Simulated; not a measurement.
# Au4I4, PBE: a self-consistent calculation at fixed positions

Program: an electronic-structure code (development build), plane waves with its own PAW datasets. The cell is a crystal's, with a point defect. It was generated, and needn't be a real material.

## Input

Lengths are in Å, energies in eV and positions fractional. Keys for the starting density, mixing and convergence are left out.

```yaml
crystal:
  lattice:
    - [4.455217, -0.005639, 0.016505]
    - [-0.005639, 4.431562, -0.002699]
    - [0.052095, -0.00852, 14.055391]
  atoms:
    - { symbol: Au, position: [0.944803, 0.016391, 0.994818] }
    - { symbol: Au, position: [0.471065, 0.992044, 0.494784] }
    - { symbol: Au, position: [0.502602, 0.468453, 0.999124] }
    - { symbol: I, position: [0.03756, 0.448582, 0.498935] }
    - { symbol: I, position: [0.315473, 0.252172, 0.162539] }
    - { symbol: I, position: [0.291859, 0.248448, 0.643313] }
    - { symbol: Au, position: [0.73676, 0.72086, 0.347076] }
    - { symbol: I, position: [0.782205, 0.825645, 0.839013] }
kpoints:
  mp_grid: { grid: [4, 4, 2], shift: [0.0, 0.5, 0.5] }
magnetization:
  spin_polarized: false
scf:
  occupations: { method: fermi_dirac }
  lower_state_search: "off"
hamiltonian:
  pseudopotentials: { kind: paw }
  xc: pbe
basis:
  ecutwfc: 420
```

## Result

- Free energy: -82645.1857 eV per cell, -10330.6482 eV per atom (its zero depends on the PAW datasets)
- Energy extrapolated to zero smearing: -82645.1822 eV per cell
- Valence electrons: 144
- k-points at the start of the run: 16
- Spin: not polarised

Electrons near each atom are the smooth valence density's integral over a sphere (radii in Å: Au 1.40, I 1.40). The spheres may overlap, only waves up to 11 Å⁻¹ are summed, and the values aren't ionic charges.

| Atom | Electrons |
|---|---|
| Au 1 | 17.78 |
| Au 2 | 17.88 |
| Au 3 | 17.70 |
| I 4 | 15.18 |
| I 5 | 15.02 |
| I 6 | 15.28 |
| Au 7 | 17.71 |
| I 8 | 15.11 |

Long-wave Fourier components of the smooth valence density, as its integral over the cell times exp(-iG·r), in electrons:

| h k l | d, Å | Re | Im |
|---|---|---|---|
| 0 0 1 | 14.055 | -1.47 | -2.39 |
| 0 0 2 | 7.027 | 43.9 | 4.26 |
| 0 0 3 | 4.685 | 2.32 | 2.05 |
| 1 0 0 | 4.455 | -10.3 | 2.87 |
| 0 1 0 | 4.431 | 6.10 | -7.47 |
| 1 0 1 | 4.256 | 3.58 | 16.3 |
| 1 0 -1 | 4.238 | 1.84 | 4.85 |
| 0 1 -1 | 4.228 | 0.52 | -9.58 |
| 0 1 1 | 4.225 | 3.45 | 5.20 |
| 1 0 2 | 3.775 | -45.2 | 5.81 |
| 0 1 -2 | 3.751 | 45.4 | -12.4 |
| 1 0 -2 | 3.750 | 43.6 | -10.8 |
| 0 1 2 | 3.747 | -43.0 | -4.25 |
| 0 0 4 | 3.514 | 16.5 | 0.86 |

This state isn't known to be the ground state.
